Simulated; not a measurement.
# AuZn2Cu, PBE: a self-consistent calculation at fixed positions

Program: an electronic-structure code (development build), plane waves with its own PAW datasets. The cell is strained, with displaced atoms. It was generated, and needn't be a real material.

## Input

Lengths are in Å, energies in eV and positions fractional. Keys for the starting density, mixing and convergence are left out.

```yaml
crystal:
  lattice:
    - [-0.005342, 3.074552, 3.183935]
    - [3.107436, 0.000869, 3.177725]
    - [3.068434, 3.029339, 0.039871]
  atoms:
    - { symbol: Au, position: [0.028753, 0.067362, 0.934461] }
    - { symbol: Zn, position: [0.212418, 0.313381, 0.244572] }
    - { symbol: Zn, position: [0.735336, 0.690857, 0.794939] }
    - { symbol: Cu, position: [0.510999, 0.507129, 0.50634] }
kpoints:
  mp_grid: { grid: [5, 5, 5], shift: [0.0, 0.0, 0.0] }
magnetization:
  spin_polarized: false
scf:
  occupations: { method: fermi_dirac }
  lower_state_search: "off"
hamiltonian:
  pseudopotentials: { kind: paw }
  xc: pbe
basis:
  ecutwfc: 420
```

## Result

- Free energy: -26412.3797 eV per cell, -6603.0949 eV per atom (its zero depends on the PAW datasets)
- Energy extrapolated to zero smearing: -26412.3664 eV per cell
- Valence electrons: 62
- k-points at the start of the run: 63
- Spin: not polarised

Electrons near each atom are the smooth valence density's integral over a sphere (radii in Å: Au 1.40, Zn 1.40, Cu 1.40). The spheres may overlap, only waves up to 11 Å⁻¹ are summed, and the values aren't ionic charges.

| Atom | Electrons |
|---|---|
| Au 1 | 18.05 |
| Zn 2 | 11.44 |
| Zn 3 | 11.59 |
| Cu 4 | 18.51 |

Long-wave Fourier components of the smooth valence density, as its integral over the cell times exp(-iG·r), in electrons:

| h k l | d, Å | Re | Im |
|---|---|---|---|
| 1 0 0 | 3.602 | -1.08 | -1.11 |
| 1 1 1 | 3.592 | 0.56 | -0.08 |
| 0 1 0 | 3.592 | -10.3 | -4.75 |
| 0 0 1 | 3.532 | -0.52 | 5.59 |
| 1 1 0 | 3.160 | 8.56 | -11.2 |
| 0 1 1 | 3.090 | 10.2 | 0.91 |
| 1 0 1 | 3.051 | 9.61 | 0.47 |
| 1 2 1 | 2.222 | 30.6 | -7.04 |
| 2 1 1 | 2.212 | 33.0 | -3.09 |
| 1 0 -1 | 2.198 | 32.0 | -1.01 |
| 1 -1 0 | 2.187 | 32.0 | 3.81 |
| 0 1 -1 | 2.179 | 29.0 | -4.71 |
| 1 1 2 | 2.155 | 32.9 | -1.91 |
| 2 2 1 | 1.907 | -11.5 | -2.72 |

This state isn't known to be the ground state.
